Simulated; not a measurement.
# Sb4V2O10, a composed functional: a self-consistent calculation at fixed positions

Program: an electronic-structure code (development build), plane waves with its own PAW datasets. The cell is strained, with displaced atoms. It was generated, and needn't be a real material.

## Input

Lengths are in Å, energies in eV and positions fractional. Keys for the starting density, mixing and convergence are left out.

```yaml
crystal:
  lattice:
    - [8.96414292, 2.42943613, -0.01837998]
    - [8.95196372, -2.38371965, -0.00117566]
    - [0.49765433, 0.02091952, -5.52618218]
  atoms:
    - { symbol: Sb, position: [0.8812136, 0.44197244, 0.84566432] }
    - { symbol: Sb, position: [0.55768279, 0.12351912, 0.64954723] }
    - { symbol: Sb, position: [0.1210824, 0.5552352, 0.15275851] }
    - { symbol: Sb, position: [0.43948131, 0.88432863, 0.3525202] }
    - { symbol: V, position: [0.37187285, 0.62650208, 0.74957564], spin: 2.0 }
    - { symbol: V, position: [0.62888475, 0.37651136, 0.24994064], spin: 2.0 }
    - { symbol: O, position: [0.04414564, 0.9546951, 0.75578188] }
    - { symbol: O, position: [0.95243295, 0.04817146, 0.24723399] }
    - { symbol: O, position: [0.5655771, 0.58194858, 0.96793639] }
    - { symbol: O, position: [0.4247832, 0.43021108, 0.53077563] }
    - { symbol: O, position: [0.42657486, 0.42877368, 0.02157181] }
    - { symbol: O, position: [0.58108234, 0.56578193, 0.47152973] }
    - { symbol: O, position: [0.62070646, 0.79171847, 0.64550881] }
    - { symbol: O, position: [0.2108803, 0.37719171, 0.85501276] }
    - { symbol: O, position: [0.38188854, 0.20721545, 0.34923689] }
    - { symbol: O, position: [0.78856902, 0.62342185, 0.1473006] }
kpoints:
  mp_grid: { grid: [4, 4, 3], shift: [0.0, 0.5, 0.5] }
magnetization:
  spin_polarized: true
scf:
  occupations: { method: fermi_dirac }
hamiltonian:
  pseudopotentials: { kind: paw }
  xc:
    exchange: { pbe: { weight: 1.0, kappa: 1.07, mu: 0.2723 } }
    correlation: { pbe: { weight: 1.0, beta: 0.0725 } }
basis:
  ecutwfc: 420
```

## Result

- Free energy: -37719.0864 eV per cell, -2357.4429 eV per atom (its zero depends on the PAW datasets)
- Energy extrapolated to zero smearing: -37719.0858 eV per cell
- Valence electrons: 146
- k-points at the start of the run: 24
- Spin: collinear
- Total spin moment of the cell: about 0.0 μB

Electrons near each atom are the smooth valence density's integral over a sphere (radii in Å: Sb 1.40, V 1.40, O 0.95). The spheres may overlap, only waves up to 11 Å⁻¹ are summed, and the values aren't ionic charges. The spin moments are the program's own, from other spheres that don't overlap.

| Atom | Electrons | Spin moment, μB |
|---|---|---|
| Sb 1 | 13.34 | 0.00 |
| Sb 2 | 13.39 | 0.00 |
| Sb 3 | 13.40 | 0.00 |
| Sb 4 | 13.37 | 0.00 |
| V 5 | 13.87 | -0.61 |
| V 6 | 13.80 | 0.61 |
| O 7 | 5.75 | 0.07 |
| O 8 | 5.76 | -0.07 |
| O 9 | 5.79 | 0.00 |
| O 10 | 5.82 | 0.00 |
| O 11 | 5.78 | -0.01 |
| O 12 | 5.80 | 0.00 |
| O 13 | 5.78 | 0.00 |
| O 14 | 5.77 | 0.00 |
| O 15 | 5.78 | 0.00 |
| O 16 | 5.76 | 0.00 |

Long-wave Fourier components of the smooth valence density, as its integral over the cell times exp(-iG·r), in electrons:

| h k l | d, Å | Re | Im |
|---|---|---|---|
| 1 1 0 | 8.921 | 6.02 | -0.15 |
| 0 0 1 | 5.526 | -0.20 | 0.45 |
| 1 1 1 | 4.901 | -0.05 | 0.83 |
| 1 0 0 | 4.652 | -32.9 | -0.15 |
| 0 1 0 | 4.642 | -33.1 | -0.31 |
| 1 1 -1 | 4.518 | 0.61 | -0.38 |
| 2 2 0 | 4.460 | 7.24 | -0.01 |
| 2 1 0 | 3.749 | 13.2 | 0.14 |
| 1 2 0 | 3.733 | 12.6 | 0.03 |
| 2 2 1 | 3.636 | -0.90 | -1.05 |
| 1 0 1 | 3.614 | 26.6 | -0.86 |
| 0 1 1 | 3.584 | -26.0 | -0.10 |
| 0 1 -1 | 3.525 | -22.8 | 0.68 |
| 1 0 -1 | 3.506 | 23.0 | -0.29 |

This state isn't known to be the ground state.
